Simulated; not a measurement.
# TeIBi, BLYP: a self-consistent calculation at fixed positions

Program: an electronic-structure code (development build), plane waves with its own PAW datasets. The cell is strained, with displaced atoms. It was generated, and needn't be a real material.

## Input

Lengths are in Å, energies in eV and positions fractional. Keys for the starting density, mixing and convergence are left out.

```yaml
crystal:
  lattice:
    - [4.317531, -0.029018, -0.064299]
    - [-2.183896, 3.748786, 0.05748]
    - [-0.101124, 0.046, 6.739999]
  atoms:
    - { symbol: Te, position: [0.643977, 0.359683, 0.431767] }
    - { symbol: I, position: [0.323014, 0.652933, 0.73751] }
    - { symbol: Bi, position: [0.005925, 0.018546, 0.990799] }
kpoints:
  mp_grid: { grid: [5, 5, 3], shift: [0.5, 0.5, 0.5] }
magnetization:
  spin_polarized: false
scf:
  occupations: { method: fermi_dirac }
  lower_state_search: "off"
hamiltonian:
  pseudopotentials: { kind: paw }
  xc: blyp
basis:
  ecutwfc: 420
```

## Result

- Free energy: -26951.5022 eV per cell, -8983.8341 eV per atom (its zero depends on the PAW datasets)
- Energy extrapolated to zero smearing: -26951.4758 eV per cell
- Valence electrons: 48
- k-points at the start of the run: 38
- Spin: not polarised

Electrons near each atom are the smooth valence density's integral over a sphere (radii in Å: Te 1.40, I 1.40, Bi 1.40). The spheres may overlap, only waves up to 11 Å⁻¹ are summed, and the values aren't ionic charges.

| Atom | Electrons |
|---|---|
| Te 1 | 14.01 |
| I 2 | 15.06 |
| Bi 3 | 12.74 |

Long-wave Fourier components of the smooth valence density, as its integral over the cell times exp(-iG·r), in electrons:

| h k l | d, Å | Re | Im |
|---|---|---|---|
| 0 0 1 | 6.737 | -1.29 | 9.73 |
| 1 -1 0 | 3.758 | 1.51 | 0.27 |
| 0 1 0 | 3.734 | -4.26 | 0.05 |
| 1 0 0 | 3.716 | -2.50 | -2.24 |
| 0 0 2 | 3.369 | 4.60 | 7.19 |
| 1 -1 -1 | 3.329 | 24.8 | 12.9 |
| 0 1 1 | 3.284 | 2.81 | 2.40 |
| 1 0 -1 | 3.280 | 1.61 | -5.11 |
| 0 1 -1 | 3.248 | 26.6 | 8.36 |
| 1 -1 1 | 3.237 | -2.68 | 5.08 |
| 1 0 1 | 3.228 | 27.3 | -8.39 |
| 1 -1 -2 | 2.550 | 2.38 | -12.2 |
| 1 0 -2 | 2.520 | 12.7 | 13.7 |
| 0 1 2 | 2.518 | 13.6 | -13.9 |

This state isn't known to be the ground state.
